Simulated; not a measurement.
# Ce2Cd2Cs2Se6, PBE: a self-consistent calculation at fixed positions

Program: an electronic-structure code (development build), plane waves with its own PAW datasets. The cell is a slab in vacuum. It was generated, and needn't be a real material.

## Input

Lengths are in Å, energies in eV and positions fractional. Keys for the starting density, mixing and convergence are left out.

```yaml
crystal:
  lattice:
    - [11.388455, 0.0, 0.0]
    - [-0.018688, 8.269761, 0.0]
    - [0.0, 0.0, 16.421926]
  atoms:
    - { symbol: Ce, position: [0.999339, 0.095057, 0.177057] }
    - { symbol: Ce, position: [0.499916, 0.091529, 0.178586] }
    - { symbol: Cd, position: [0.251494, 0.094114, 0.032156] }
    - { symbol: Cd, position: [0.753467, 0.951535, 0.058224] }
    - { symbol: Cs, position: [0.24847, 0.570549, 0.107528] }
    - { symbol: Cs, position: [0.743755, 0.616816, 0.242229] }
    - { symbol: Se, position: [0.249668, 0.98016, 0.193107] }
    - { symbol: Se, position: [0.751856, 0.204727, 0.158744] }
    - { symbol: Se, position: [0.051962, 0.25232, 0.015823] }
    - { symbol: Se, position: [0.556015, 0.794823, 0.079221] }
    - { symbol: Se, position: [0.944366, 0.794866, 0.078458] }
    - { symbol: Se, position: [0.446237, 0.254013, 0.014385] }
kpoints:
  mp_grid: { grid: [2, 2, 1], shift: [0.5, 0.5, 0.0] }
magnetization:
  spin_polarized: false
scf:
  occupations: { method: fermi_dirac }
  lower_state_search: "off"
hamiltonian:
  pseudopotentials: { kind: paw }
  xc: pbe
basis:
  ecutwfc: 420
```

## Result

- Free energy: -73825.6099 eV per cell, -6152.1342 eV per atom (its zero depends on the PAW datasets)
- Energy extrapolated to zero smearing: -73825.2571 eV per cell
- Valence electrons: 178
- k-points at the start of the run: 2
- Spin: not polarised

Electrons near each atom are the smooth valence density's integral over a sphere (radii in Å: Ce 1.40, Cd 1.40, Cs 1.40, Se 1.40). The spheres may overlap, only waves up to 11 Å⁻¹ are summed, and the values aren't ionic charges.

| Atom | Electrons |
|---|---|
| Ce 1 | 9.26 |
| Ce 2 | 9.25 |
| Cd 3 | 18.68 |
| Cd 4 | 18.72 |
| Cs 5 | 6.68 |
| Cs 6 | 6.68 |
| Se 7 | 15.00 |
| Se 8 | 15.02 |
| Se 9 | 14.88 |
| Se 10 | 14.92 |
| Se 11 | 14.93 |
| Se 12 | 14.88 |

Long-wave Fourier components of the smooth valence density, as its integral over the cell times exp(-iG·r), in electrons:

| h k l | d, Å | Re | Im |
|---|---|---|---|
| 0 0 1 | 16.422 | 129 | -91.3 |
| 1 0 0 | 11.388 | 0.29 | 0.50 |
| 1 0 1 | 9.358 | 8.96 | -4.21 |
| 1 0 -1 | 9.358 | -7.89 | -4.04 |
| 0 1 0 | 8.270 | 65.4 | -21.8 |
| 0 0 2 | 8.211 | 41.8 | -99.4 |
| 0 1 1 | 7.386 | 45.0 | -55.1 |
| 0 1 -1 | 7.386 | 49.9 | 17.5 |
| 1 -1 0 | 6.699 | 21.1 | -3.95 |
| 1 1 0 | 6.684 | -20.1 | -4.60 |
| 1 0 2 | 6.660 | 10.1 | -11.1 |
| 1 0 -2 | 6.660 | -8.96 | -9.64 |
| 1 -1 1 | 6.203 | 16.7 | 6.89 |
| 1 -1 -1 | 6.203 | 29.4 | 4.24 |

This state isn't known to be the ground state.
